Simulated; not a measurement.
# NiV4Se4Zr2Si2, PBE: a self-consistent calculation at fixed positions

Program: an electronic-structure code (development build), plane waves with its own PAW datasets. The cell is a stack of two films. It was generated, and needn't be a real material.

## Input

Lengths are in Å, energies in eV and positions fractional. Keys for the starting density, mixing and convergence are left out.

```yaml
crystal:
  lattice:
    - [3.612629, 0.010465, 0.010785]
    - [0.85041, -6.915175, 0.038581]
    - [0.028455, -0.049489, 9.454035]
  atoms:
    - { symbol: Ni, position: [0.018966, 0.745742, 0.086472] }
    - { symbol: V, position: [0.162529, 0.359187, 0.252685] }
    - { symbol: V, position: [0.595713, 0.537616, 0.458094] }
    - { symbol: Se, position: [0.376115, 0.061203, 0.115458] }
    - { symbol: Se, position: [0.652626, 0.454924, 0.095825] }
    - { symbol: Se, position: [0.848773, 0.207236, 0.388965] }
    - { symbol: Se, position: [0.029427, 0.730411, 0.316617] }
    - { symbol: V, position: [0.777486, 0.704983, 0.68067] }
    - { symbol: V, position: [0.259356, 0.665699, 0.888037] }
    - { symbol: Zr, position: [0.325403, 0.303665, 0.617547] }
    - { symbol: Zr, position: [0.720623, 0.026273, 0.863791] }
    - { symbol: Si, position: [0.252807, 0.952322, 0.659935] }
    - { symbol: Si, position: [0.834852, 0.403236, 0.882391] }
kpoints:
  mp_grid: { grid: [5, 3, 2], shift: [0.5, 0.5, 0.5] }
magnetization:
  spin_polarized: false
scf:
  occupations: { method: methfessel_paxton, width: 0.1721 }
  lower_state_search: "off"
hamiltonian:
  pseudopotentials: { kind: paw }
  xc: pbe
basis:
  ecutwfc: 420
```

## Result

- Free energy: -49004.7048 eV per cell, -3769.5927 eV per atom (its zero depends on the PAW datasets)
- Energy extrapolated to zero smearing: -49004.7024 eV per cell
- Valence electrons: 166
- k-points at the start of the run: 15
- Spin: not polarised

Electrons near each atom are the smooth valence density's integral over a sphere (radii in Å: Ni 1.38, V 1.40, Se 1.40, Zr 1.40, Si 1.40). The spheres may overlap, only waves up to 11 Å⁻¹ are summed, and the values aren't ionic charges.

| Atom | Electrons |
|---|---|
| Ni 1 | 17.96 |
| V 2 | 12.78 |
| V 3 | 12.31 |
| Se 4 | 15.04 |
| Se 5 | 15.45 |
| Se 6 | 15.45 |
| Se 7 | 15.20 |
| V 8 | 12.23 |
| V 9 | 12.42 |
| Zr 10 | 10.10 |
| Zr 11 | 10.09 |
| Si 12 | 3.57 |
| Si 13 | 3.68 |

Long-wave Fourier components of the smooth valence density, as its integral over the cell times exp(-iG·r), in electrons:

| h k l | d, Å | Re | Im |
|---|---|---|---|
| 0 0 1 | 9.454 | 12.9 | -26.8 |
| 0 1 0 | 6.917 | -19.8 | 10.7 |
| 0 1 1 | 5.611 | -0.50 | 23.5 |
| 0 1 -1 | 5.555 | 18.8 | 8.55 |
| 0 0 2 | 4.727 | -0.75 | -8.46 |
| 0 1 2 | 3.922 | -3.21 | -0.18 |
| 0 1 -2 | 3.884 | -6.48 | -2.36 |
| 1 0 0 | 3.587 | 12.4 | 4.84 |
| 0 2 0 | 3.459 | -20.5 | -15.3 |
| 1 0 1 | 3.359 | -7.20 | -28.2 |
| 1 1 0 | 3.352 | 3.14 | 16.4 |
| 1 0 -1 | 3.348 | 4.70 | 6.01 |
| 0 2 1 | 3.259 | 19.4 | 5.44 |
| 0 2 -1 | 3.237 | 7.73 | -5.45 |

This state isn't known to be the ground state.
